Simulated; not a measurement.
# Cu4H4Cl8, a composed functional: a self-consistent calculation at fixed positions

Program: an electronic-structure code (development build), plane waves with its own PAW datasets. The cell is a known structure type with other elements put in, at an estimated volume. It was generated, and needn't be a real material.

## Input

Lengths are in Å, energies in eV and positions fractional. Keys for the starting density, mixing and convergence are left out.

```yaml
crystal:
  lattice:
    - [6.27216, 0.0, 0.0]
    - [0.0, 6.984674, 0.0]
    - [-0.83128, 0.0, 6.62113]
  atoms:
    - { symbol: Cu, position: [0.07, 0.66155, 0.04945] }
    - { symbol: Cu, position: [0.93, 0.16155, 0.45055] }
    - { symbol: Cu, position: [0.93, 0.33845, 0.95055] }
    - { symbol: Cu, position: [0.07, 0.83845, 0.54945] }
    - { symbol: H, position: [0.30684, 0.04823, 0.19759] }
    - { symbol: H, position: [0.69316, 0.54823, 0.30241] }
    - { symbol: H, position: [0.69316, 0.95177, 0.80241] }
    - { symbol: H, position: [0.30684, 0.45177, 0.69759] }
    - { symbol: Cl, position: [0.09977, 0.39107, 0.28075] }
    - { symbol: Cl, position: [0.90023, 0.89107, 0.21925] }
    - { symbol: Cl, position: [0.90023, 0.60893, 0.71925] }
    - { symbol: Cl, position: [0.09977, 0.10893, 0.78075] }
    - { symbol: Cl, position: [0.58173, 0.27585, 0.00026] }
    - { symbol: Cl, position: [0.41827, 0.77585, 0.49974] }
    - { symbol: Cl, position: [0.41827, 0.72415, 0.99974] }
    - { symbol: Cl, position: [0.58173, 0.22415, 0.50026] }
kpoints:
  mp_grid: { grid: [3, 3, 3], shift: [0.5, 0.0, 0.5] }
magnetization:
  spin_polarized: false
scf:
  occupations: { method: fermi_dirac }
  lower_state_search: "off"
hamiltonian:
  pseudopotentials: { kind: paw }
  xc: { exchange: { rpbe: 0.62, slater: 0.38 }, correlation: vwn5 }
basis:
  ecutwfc: 420
```

## Result

- Free energy: -35185.0363 eV per cell, -2199.0648 eV per atom (its zero depends on the PAW datasets)
- Energy extrapolated to zero smearing: -35184.8260 eV per cell
- Valence electrons: 136
- k-points at the start of the run: 10
- Spin: not polarised

Electrons near each atom are the smooth valence density's integral over a sphere (radii in Å: Cu 1.40, H 0.66, Cl 1.28). The spheres may overlap, only waves up to 11 Å⁻¹ are summed, and the values aren't ionic charges.

| Atom | Electrons |
|---|---|
| Cu 1 | 18.51 |
| Cu 2 | 18.51 |
| Cu 3 | 18.51 |
| Cu 4 | 18.51 |
| H 5 | 0.37 |
| H 6 | 0.37 |
| H 7 | 0.37 |
| H 8 | 0.37 |
| Cl 9 | 6.25 |
| Cl 10 | 6.25 |
| Cl 11 | 6.25 |
| Cl 12 | 6.25 |
| Cl 13 | 6.10 |
| Cl 14 | 6.10 |
| Cl 15 | 6.10 |
| Cl 16 | 6.10 |

Long-wave Fourier components of the smooth valence density, as its integral over the cell times exp(-iG·r), in electrons:

| h k l | d, Å | Re | Im |
|---|---|---|---|
| 1 0 0 | 6.223 | 60.8 | 0.00 |
| 0 1 1 | 4.805 | -33.2 | 0.00 |
| 0 1 -1 | 4.805 | -33.2 | 0.00 |
| 1 1 0 | 4.646 | 25.9 | 0.00 |
| 1 -1 0 | 4.646 | -25.9 | 0.00 |
| 1 1 -1 | 3.982 | -35.1 | 0.00 |
| 1 -1 -1 | 3.982 | -35.1 | 0.00 |
| 1 1 1 | 3.647 | -14.2 | 0.00 |
| 1 -1 1 | 3.647 | -14.2 | 0.00 |
| 0 2 0 | 3.492 | -37.8 | 0.00 |
| 0 0 2 | 3.311 | 48.4 | 0.00 |
| 2 0 0 | 3.112 | 48.3 | 0.00 |
| 0 2 1 | 3.089 | -3.17 | 0.00 |
| 0 2 -1 | 3.089 | 3.17 | 0.00 |

This state isn't known to be the ground state.
